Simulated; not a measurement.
# FeO3Ba, HSE06: a self-consistent calculation at fixed positions

Program: an electronic-structure code (development build), plane waves with its own PAW datasets. The cell is strained, with displaced atoms. It was generated, and needn't be a real material.

## Input

Lengths are in Å, energies in eV and positions fractional. Keys for the starting density, mixing and convergence are left out.

```yaml
crystal:
  lattice:
    - [3.965453, 0.051502, 0.038858]
    - [0.051502, 4.129656, -0.03673]
    - [0.038858, -0.03673, 4.088062]
  atoms:
    - { symbol: Fe, position: [0.488923, 0.471132, 0.466583], spin: 4.0 }
    - { symbol: O, position: [0.532081, 0.498476, 0.990529] }
    - { symbol: O, position: [0.99605, 0.502387, 0.466643] }
    - { symbol: O, position: [0.518264, 0.008049, 0.54189] }
    - { symbol: Ba, position: [0.975696, 0.997957, 0.075051] }
kpoints:
  mp_grid: { grid: [3, 3, 3], shift: [0, 0, 0] }
magnetization:
  spin_polarized: true
scf:
  occupations: { method: fermi_dirac }
hamiltonian:
  pseudopotentials: { kind: paw }
  xc: hse06
basis:
  ecutwfc: 420
```

## Result

The hybrid ran on the mesh above. Its free energy and density were then corrected to a 5×4×5 mesh, by adding the change that a PBE run showed between the two meshes.

- Free energy: -12136.4080 eV per cell, -2427.2816 eV per atom (its zero depends on the PAW datasets)
- Valence electrons: 44
- k-points at the start of the run: 14
- Spin: collinear
- Total spin moment of the cell: about 4.0 μB

Electrons near each atom are the smooth valence density's integral over a sphere (radii in Å: Fe 1.40, O 0.95, Ba 1.40). The spheres may overlap, only waves up to 11 Å⁻¹ are summed, and the values aren't ionic charges. The spin moments are the program's own, from other spheres that don't overlap.

| Atom | Electrons | Spin moment, μB |
|---|---|---|
| Fe 1 | 15.72 | 3.62 |
| O 2 | 5.62 | 0.01 |
| O 3 | 5.67 | 0.03 |
| O 4 | 5.62 | 0.02 |
| Ba 5 | 7.44 | 0.00 |

Long-wave Fourier components of the smooth valence density, as its integral over the cell times exp(-iG·r), in electrons:

| h k l | d, Å | Re | Im |
|---|---|---|---|
| 0 1 0 | 4.128 | -12.3 | -2.50 |
| 0 0 1 | 4.087 | -12.6 | -4.54 |
| 1 0 0 | 3.964 | -12.4 | 1.67 |
| 0 1 -1 | 2.931 | 9.36 | -0.48 |
| 1 1 0 | 2.897 | 9.23 | 3.11 |
| 0 1 1 | 2.878 | 8.57 | 4.68 |
| 1 0 1 | 2.874 | 8.86 | 0.01 |
| 1 -1 0 | 2.823 | 9.21 | -1.59 |
| 1 0 -1 | 2.818 | 8.89 | 2.81 |
| 1 1 1 | 2.365 | 3.95 | -6.10 |
| 1 1 -1 | 2.362 | 2.91 | -0.55 |
| 1 -1 1 | 2.352 | 3.03 | -2.39 |
| 1 -1 -1 | 2.295 | 3.07 | 3.12 |
| 0 2 0 | 2.064 | 18.5 | 2.70 |

This state isn't known to be the ground state. A hybrid can settle in a wrong state on a partly filled d or f shell, so these values are doubtful.
